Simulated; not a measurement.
# P2Zn2K2, r2SCAN: a self-consistent calculation at fixed positions

Program: an electronic-structure code (development build), plane waves with its own PAW datasets. The cell is a slab in vacuum. It was generated, and needn't be a real material.

## Input

Lengths are in Å, energies in eV and positions fractional. Keys for the starting density, mixing and convergence are left out.

```yaml
crystal:
  lattice:
    - [4.038601, 0.0, 0.0]
    - [2.025227, -3.485683, 0.0]
    - [0.0, 0.0, 24.64692207]
  atoms:
    - { symbol: P, position: [0.355323, 0.332757, 0.3495913] }
    - { symbol: P, position: [0.6694, 0.687443, 0.54555679] }
    - { symbol: Zn, position: [0.338618, 0.336345, 0.55217493] }
    - { symbol: Zn, position: [0.675922, 0.704324, 0.34487065] }
    - { symbol: K, position: [0.026119, 0.015944, 0.65512935] }
    - { symbol: K, position: [0.007855, 0.981978, 0.44892887] }
kpoints:
  mp_grid: { grid: [5, 5, 1], shift: [0.5, 0.0, 0.0] }
magnetization:
  spin_polarized: false
scf:
  occupations: { method: gaussian, width: 0.0226 }
  lower_state_search: "off"
hamiltonian:
  pseudopotentials: { kind: paw }
  xc: r2scan
efield:
  axis: 3
  dipole_correction: true
basis:
  ecutwfc: 500
```

## Result

- Free energy: -11256.3580 eV per cell, -1876.0597 eV per atom (its zero depends on the PAW datasets)
- Energy extrapolated to zero smearing: -11256.3566 eV per cell
- Valence electrons: 52
- k-points at the start of the run: 13
- Spin: not polarised

Electrons near each atom are the smooth valence density's integral over a sphere (radii in Å: P 1.39, Zn 1.40, K 1.40). The spheres may overlap, only waves up to 11 Å⁻¹ are summed, and the values aren't ionic charges.

| Atom | Electrons |
|---|---|
| P 1 | 4.53 |
| P 2 | 4.59 |
| Zn 3 | 11.47 |
| Zn 4 | 11.40 |
| K 5 | 7.81 |
| K 6 | 7.85 |

Long-wave Fourier components of the smooth valence density, as its integral over the cell times exp(-iG·r), in electrons:

| h k l | d, Å | Re | Im |
|---|---|---|---|
| 0 0 1 | 24.647 | -39.0 | -4.13 |
| 0 0 2 | 12.323 | 11.2 | 2.86 |
| 0 0 3 | 8.216 | 9.26 | 4.19 |
| 0 0 4 | 6.162 | -10.0 | -11.8 |
| 0 0 5 | 4.929 | -2.10 | 13.8 |
| 0 0 6 | 4.108 | 10.3 | -9.20 |
| 0 0 7 | 3.521 | -4.33 | 2.10 |
| 1 1 0 | 3.497 | -2.00 | 1.12 |
| 1 0 0 | 3.492 | -0.24 | -0.60 |
| 0 1 0 | 3.486 | 1.98 | 1.15 |
| 1 1 1 | 3.462 | -2.84 | 3.98 |
| 1 1 -1 | 3.462 | 5.11 | -10.3 |
| 1 0 1 | 3.458 | 7.91 | 8.07 |
| 1 0 -1 | 3.458 | -7.34 | -2.88 |

This state isn't known to be the ground state.
